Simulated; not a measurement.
# Ag2Hg4Ti2, a composed functional: a self-consistent calculation at fixed positions

Program: an electronic-structure code (development build), plane waves with its own PAW datasets. The cell is strained, with displaced atoms. It was generated, and needn't be a real material.

## Input

Lengths are in Å, energies in eV and positions fractional. Keys for the starting density, mixing and convergence are left out.

```yaml
crystal:
  lattice:
    - [4.402621, -0.13988, 0.078751]
    - [-0.13988, 4.126197, -0.052719]
    - [0.154086, -0.103152, 8.130754]
  atoms:
    - { symbol: Ag, position: [0.910579, 0.02829, 0.997669] }
    - { symbol: Ag, position: [0.033436, 0.004102, 0.530815] }
    - { symbol: Hg, position: [0.990801, 0.50321, 0.231719] }
    - { symbol: Hg, position: [0.968656, 0.456587, 0.716135] }
    - { symbol: Hg, position: [0.489098, 0.942482, 0.241985] }
    - { symbol: Hg, position: [0.532998, 0.995971, 0.74194] }
    - { symbol: Ti, position: [0.419361, 0.510756, 0.04261] }
    - { symbol: Ti, position: [0.421149, 0.480565, 0.486002] }
kpoints:
  mp_grid: { grid: [4, 5, 3], shift: [0.5, 0.0, 0.0] }
magnetization:
  spin_polarized: false
scf:
  occupations: { method: fermi_dirac, width: 0.0121 }
  lower_state_search: "off"
hamiltonian:
  pseudopotentials: { kind: paw }
  xc: { exchange: { slater: 0.31, rpw86: 0.69 }, correlation: pbe }
basis:
  ecutwfc: 420
```

## Result

- Free energy: -75108.6290 eV per cell, -9388.5786 eV per atom (its zero depends on the PAW datasets)
- Energy extrapolated to zero smearing: -75108.6272 eV per cell
- Valence electrons: 142
- k-points at the start of the run: 30
- Spin: not polarised

Electrons near each atom are the smooth valence density's integral over a sphere (radii in Å: Ag 1.40, Hg 1.40, Ti 1.40). The spheres may overlap, only waves up to 11 Å⁻¹ are summed, and the values aren't ionic charges.

| Atom | Electrons |
|---|---|
| Ag 1 | 18.22 |
| Ag 2 | 18.40 |
| Hg 3 | 18.88 |
| Hg 4 | 18.89 |
| Hg 5 | 18.92 |
| Hg 6 | 18.77 |
| Ti 7 | 11.02 |
| Ti 8 | 10.83 |

Long-wave Fourier components of the smooth valence density, as its integral over the cell times exp(-iG·r), in electrons:

| h k l | d, Å | Re | Im |
|---|---|---|---|
| 0 0 1 | 8.125 | -1.81 | -0.50 |
| 1 0 0 | 4.393 | 12.1 | 2.27 |
| 0 1 0 | 4.119 | 11.8 | -1.56 |
| 0 0 2 | 4.062 | -13.8 | -21.1 |
| 1 0 1 | 3.923 | -9.89 | 15.7 |
| 1 0 -1 | 3.808 | 4.26 | 4.74 |
| 0 1 -1 | 3.709 | -7.51 | -7.15 |
| 0 1 1 | 3.639 | 10.4 | 8.06 |
| 1 -1 0 | 3.107 | -14.9 | 19.9 |
| 1 0 2 | 3.037 | 10.7 | -14.5 |
| 1 -1 1 | 2.945 | -1.97 | 11.7 |
| 1 0 -2 | 2.931 | 12.6 | 0.84 |
| 0 1 -2 | 2.927 | 10.3 | -8.17 |
| 1 1 0 | 2.912 | -10.4 | 0.02 |

This state isn't known to be the ground state.
